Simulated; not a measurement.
# CdSnCu2S4, PBE: a self-consistent calculation at fixed positions

Program: an electronic-structure code (development build), plane waves with its own PAW datasets. The cell is a known structure type with other elements put in, then strained and with its atoms displaced. It was generated, and needn't be a real material.

## Input

Lengths are in Å, energies in eV and positions fractional. Keys for the starting density, mixing and convergence are left out.

```yaml
crystal:
  lattice:
    - [-0.04927, 5.672034, -0.117557]
    - [5.860037, -0.04927, 0.03737]
    - [2.869017, 2.925782, -5.438397]
  atoms:
    - { symbol: Cd, position: [0.01913, 0.01155, 0.00419] }
    - { symbol: Sn, position: [0.485205, 0.506934, 0.998361] }
    - { symbol: Cu, position: [0.238113, 0.751493, 0.501881] }
    - { symbol: Cu, position: [0.749213, 0.227296, 0.512717] }
    - { symbol: S, position: [0.622925, 0.591256, 0.270139] }
    - { symbol: S, position: [0.404274, 0.866149, 0.751111] }
    - { symbol: S, position: [0.10725, 0.121932, 0.278087] }
    - { symbol: S, position: [0.869997, 0.392533, 0.721996] }
kpoints:
  mp_grid: { grid: [4, 4, 4], shift: [0.0, 0.5, 0.0] }
magnetization:
  spin_polarized: false
scf:
  occupations: { method: fermi_dirac }
  lower_state_search: "off"
hamiltonian:
  pseudopotentials: { kind: paw }
  xc: pbe
basis:
  ecutwfc: 420
```

## Result

- Free energy: -31140.0679 eV per cell, -3892.5085 eV per atom (its zero depends on the PAW datasets)
- Energy extrapolated to zero smearing: -31140.0641 eV per cell
- Valence electrons: 96
- k-points at the start of the run: 32
- Spin: not polarised

Electrons near each atom are the smooth valence density's integral over a sphere (radii in Å: Cd 1.40, Sn 1.40, Cu 1.40, S 1.32). The spheres may overlap, only waves up to 11 Å⁻¹ are summed, and the values aren't ionic charges.

| Atom | Electrons |
|---|---|
| Cd 1 | 18.71 |
| Sn 2 | 12.35 |
| Cu 3 | 18.36 |
| Cu 4 | 18.70 |
| S 5 | 5.30 |
| S 6 | 5.48 |
| S 7 | 5.45 |
| S 8 | 5.35 |

Long-wave Fourier components of the smooth valence density, as its integral over the cell times exp(-iG·r), in electrons:

| h k l | d, Å | Re | Im |
|---|---|---|---|
| 0 0 1 | 5.394 | -8.06 | 1.27 |
| 0 1 0 | 5.176 | 7.43 | -0.70 |
| 0 1 1 | 5.122 | 3.77 | -0.48 |
| 1 0 1 | 5.106 | 2.36 | -5.02 |
| 1 0 0 | 4.933 | 6.71 | -1.90 |
| 1 -1 0 | 4.108 | -6.67 | 1.44 |
| 1 1 1 | 4.040 | -7.24 | -5.15 |
| 1 -1 1 | 3.332 | 51.9 | -14.0 |
| 1 1 2 | 3.267 | 52.9 | 9.46 |
| 1 -1 -1 | 3.208 | 52.6 | 12.9 |
| 1 1 0 | 3.201 | 52.4 | -10.6 |
| 1 0 2 | 3.096 | 9.59 | -4.51 |
| 0 1 -1 | 3.082 | 3.38 | -0.15 |
| 0 1 2 | 3.048 | 5.77 | -0.73 |

This state isn't known to be the ground state.
